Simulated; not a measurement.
# Mo2Si4, a composed functional: a self-consistent calculation at fixed positions

Program: an electronic-structure code (development build), plane waves with its own PAW datasets. The cell is a known structure type with other elements put in, then strained and with its atoms displaced. It was generated, and needn't be a real material.

## Input

Lengths are in Å, energies in eV and positions fractional. Keys for the starting density, mixing and convergence are left out.

```yaml
crystal:
  lattice:
    - [0.008572, 3.059435, -0.014958]
    - [4.177912, -1.517942, 0.030571]
    - [-0.722389, 1.558262, -6.358395]
  atoms:
    - { symbol: Mo, position: [0.850118, 0.384853, 0.701802] }
    - { symbol: Mo, position: [0.200317, 0.634905, 0.310597] }
    - { symbol: Si, position: [0.181579, 0.271342, 0.963518] }
    - { symbol: Si, position: [0.850594, 0.731098, 0.02398] }
    - { symbol: Si, position: [0.568895, 0.819739, 0.607414] }
    - { symbol: Si, position: [0.405384, 0.195805, 0.409384] }
kpoints:
  mp_grid: { grid: [6, 4, 3], shift: [0.0, 0.0, 0.5] }
magnetization:
  spin_polarized: false
scf:
  occupations: { method: fermi_dirac }
  lower_state_search: "off"
hamiltonian:
  pseudopotentials: { kind: paw }
  xc:
    exchange: { pbe: { weight: 1.0, kappa: 1.12, mu: 0.1601 } }
    correlation: pbesol
basis:
  ecutwfc: 420
```

## Result

- Free energy: -12366.3291 eV per cell, -2061.0549 eV per atom (its zero depends on the PAW datasets)
- Energy extrapolated to zero smearing: -12366.2691 eV per cell
- Valence electrons: 44
- k-points at the start of the run: 38
- Spin: not polarised

Electrons near each atom are the smooth valence density's integral over a sphere (radii in Å: Mo 1.40, Si 1.40). The spheres may overlap, only waves up to 11 Å⁻¹ are summed, and the values aren't ionic charges.

| Atom | Electrons |
|---|---|
| Mo 1 | 13.56 |
| Mo 2 | 13.36 |
| Si 3 | 4.02 |
| Si 4 | 4.00 |
| Si 5 | 4.04 |
| Si 6 | 4.00 |

Long-wave Fourier components of the smooth valence density, as its integral over the cell times exp(-iG·r), in electrons:

| h k l | d, Å | Re | Im |
|---|---|---|---|
| 0 0 1 | 6.347 | -7.09 | 0.82 |
| 0 1 0 | 4.152 | -13.3 | 0.81 |
| 0 1 -1 | 3.682 | -8.41 | 0.26 |
| 0 1 1 | 3.299 | 13.3 | -1.35 |
| 0 0 2 | 3.173 | -9.61 | 1.10 |
| 1 0 0 | 2.825 | 5.80 | -1.26 |
| 1 -1 1 | 2.825 | 8.84 | -1.43 |
| 1 0 1 | 2.787 | -12.1 | 2.81 |
| 1 -1 0 | 2.764 | -12.0 | 1.21 |
| 0 1 -2 | 2.680 | 11.7 | 0.25 |
| 1 -1 2 | 2.429 | 7.81 | -1.09 |
| 1 0 -1 | 2.416 | 9.31 | -0.88 |
| 0 1 2 | 2.388 | 2.20 | -0.27 |
| 1 0 2 | 2.344 | 3.06 | -0.60 |

This state isn't known to be the ground state.
